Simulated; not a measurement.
# S8Au2P2, r2SCAN: a self-consistent calculation at fixed positions

Program: an electronic-structure code (development build), plane waves with its own PAW datasets. The cell is a crystal's, with a point defect. It was generated, and needn't be a real material.

## Input

Lengths are in Å, energies in eV and positions fractional. Keys for the starting density, mixing and convergence are left out.

```yaml
crystal:
  lattice:
    - [6.025006, 0.006294, 0.002873]
    - [1.330354, 6.997755, -0.006541]
    - [0.352339, 1.645872, 8.061689]
  atoms:
    - { symbol: S, position: [0.414566, 0.262355, 0.358251] }
    - { symbol: S, position: [0.590831, 0.746545, 0.641407] }
    - { symbol: S, position: [0.044816, 0.039465, 0.705833] }
    - { symbol: S, position: [0.942125, 0.963548, 0.285024] }
    - { symbol: S, position: [0.149657, 0.526111, 0.656524] }
    - { symbol: Au, position: [0.829713, 0.461764, 0.332151] }
    - { symbol: S, position: [0.025254, 0.984518, 0.995546] }
    - { symbol: Au, position: [0.528023, 0.500498, 0.504055] }
    - { symbol: S, position: [0.745393, 0.301755, 0.992047] }
    - { symbol: S, position: [0.276606, 0.730455, 0.003785] }
    - { symbol: P, position: [0.74578, 0.245598, 0.247563] }
    - { symbol: P, position: [0.239715, 0.758203, 0.761818] }
kpoints:
  mp_grid: { grid: [3, 3, 3], shift: [0.5, 0.0, 0.5] }
magnetization:
  spin_polarized: false
scf:
  occupations: { method: fermi_dirac, width: 0.099 }
  lower_state_search: "off"
hamiltonian:
  pseudopotentials: { kind: paw }
  xc: r2scan
basis:
  ecutwfc: 500
```

## Result

- Free energy: -35087.9469 eV per cell, -2923.9956 eV per atom (its zero depends on the PAW datasets)
- Energy extrapolated to zero smearing: -35087.9165 eV per cell
- Valence electrons: 96
- k-points at the start of the run: 14
- Spin: not polarised

Electrons near each atom are the smooth valence density's integral over a sphere (radii in Å: S 1.32, Au 1.40, P 1.39). The spheres may overlap, only waves up to 11 Å⁻¹ are summed, and the values aren't ionic charges.

| Atom | Electrons |
|---|---|
| S 1 | 5.29 |
| S 2 | 5.22 |
| S 3 | 5.33 |
| S 4 | 5.31 |
| S 5 | 5.23 |
| Au 6 | 18.33 |
| S 7 | 5.34 |
| Au 8 | 18.11 |
| S 9 | 5.32 |
| S 10 | 5.59 |
| P 11 | 6.04 |
| P 12 | 5.19 |

Long-wave Fourier components of the smooth valence density, as the integral over the cell of the density times exp(-iG·r), in electrons:

| h k l | d, Å | Re | Im |
|---|---|---|---|
| 0 0 1 | 8.063 | -22.2 | -10.1 |
| 0 1 0 | 6.856 | -26.1 | -2.67 |
| 1 0 0 | 5.918 | -0.84 | 13.4 |
| 0 1 1 | 5.827 | 11.1 | 12.0 |
| 1 1 0 | 4.950 | 31.9 | -15.1 |
| 1 0 1 | 4.783 | 35.8 | -12.4 |
| 0 1 -1 | 4.775 | 40.0 | -7.22 |
| 1 0 -1 | 4.758 | -3.55 | -4.15 |
| 1 1 1 | 4.529 | -4.51 | 8.19 |
| 1 -1 0 | 4.122 | 4.87 | -11.5 |
| 0 0 2 | 4.032 | 3.51 | 8.44 |
| 1 1 -1 | 3.965 | 5.97 | 4.00 |
| 1 -1 -1 | 3.856 | -1.03 | -1.47 |
| 0 1 2 | 3.824 | -0.30 | -5.87 |

This state isn't known to be the ground state.
